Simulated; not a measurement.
# TiNaO2, revPBE0: a self-consistent calculation at fixed positions

Program: an electronic-structure code (development build), plane waves with its own PAW datasets. The cell is a known structure type with other elements put in, then strained and with its atoms displaced. It was generated, and needn't be a real material.

## Input

Lengths are in Å, energies in eV and positions fractional. Keys for the starting density, mixing and convergence are left out.

```yaml
crystal:
  lattice:
    - [1.550918, 2.645864, -0.001968]
    - [-1.548971, 2.64474, -0.004463]
    - [-1.544685, 0.87386, 6.053467]
  atoms:
    - { symbol: Ti, position: [0.023678, 0.974059, 0.998094], spin: 1.0 }
    - { symbol: Na, position: [0.502188, 0.002636, 0.499001], spin: 0.0 }
    - { symbol: O, position: [0.254037, 0.453488, 0.821831], spin: 0.0 }
    - { symbol: O, position: [0.733945, 0.544131, 0.180053], spin: 0.0 }
kpoints:
  mp_grid: { grid: [7, 7, 3], shift: [0, 0, 0] }
magnetization:
  spin_polarized: true
scf:
  occupations: { method: methfessel_paxton, width: 0.1262 }
hamiltonian:
  pseudopotentials: { kind: paw }
  xc: revpbe0
basis:
  ecutwfc: 420
```

## Result

- Free energy: -5131.1326 eV per cell, -1282.7831 eV per atom (its zero depends on the PAW datasets)
- Energy extrapolated to zero smearing: -5131.1326 eV per cell
- Valence electrons: 33
- k-points at the start of the run: 74
- Spin: collinear
- Total spin moment of the cell: about 1.0 μB

Electrons near each atom are the smooth valence density's integral over a sphere (radii in Å: Ti 1.40, Na 1.40, O 0.95). The spheres may overlap, only waves up to 11 Å⁻¹ are summed, and the values aren't ionic charges. The spin moments are the program's own, from other spheres that don't overlap.

| Atom | Electrons | Spin moment, μB |
|---|---|---|
| Ti 1 | 11.36 | 0.70 |
| Na 2 | 8.23 | 0.00 |
| O 3 | 5.76 | 0.01 |
| O 4 | 5.75 | 0.01 |

Long-wave Fourier components of the smooth valence density, as its integral over the cell times exp(-iG·r), in electrons:

| h k l | d, Å | Re | Im |
|---|---|---|---|
| 0 0 1 | 6.056 | 7.12 | 0.03 |
| 0 0 2 | 3.028 | 7.94 | 0.33 |
| 1 0 0 | 2.647 | -0.37 | -0.90 |
| 0 1 1 | 2.644 | -1.18 | 1.21 |
| 1 1 0 | 2.619 | -1.58 | 0.20 |
| 0 1 0 | 2.567 | 4.73 | 0.88 |
| 1 0 -1 | 2.566 | 4.98 | -1.49 |
| 1 1 1 | 2.538 | 4.69 | -0.29 |
| 1 0 1 | 2.305 | 17.9 | -0.61 |
| 0 1 2 | 2.301 | 17.5 | 1.01 |
| 1 1 -1 | 2.288 | 17.3 | 0.09 |
| 0 1 -1 | 2.156 | -4.87 | 0.88 |
| 1 0 -2 | 2.154 | -5.38 | -1.01 |
| 1 1 2 | 2.136 | -4.48 | 0.16 |

This state isn't known to be the ground state. A hybrid can settle in a wrong state on a partly filled d or f shell, so these values are doubtful.
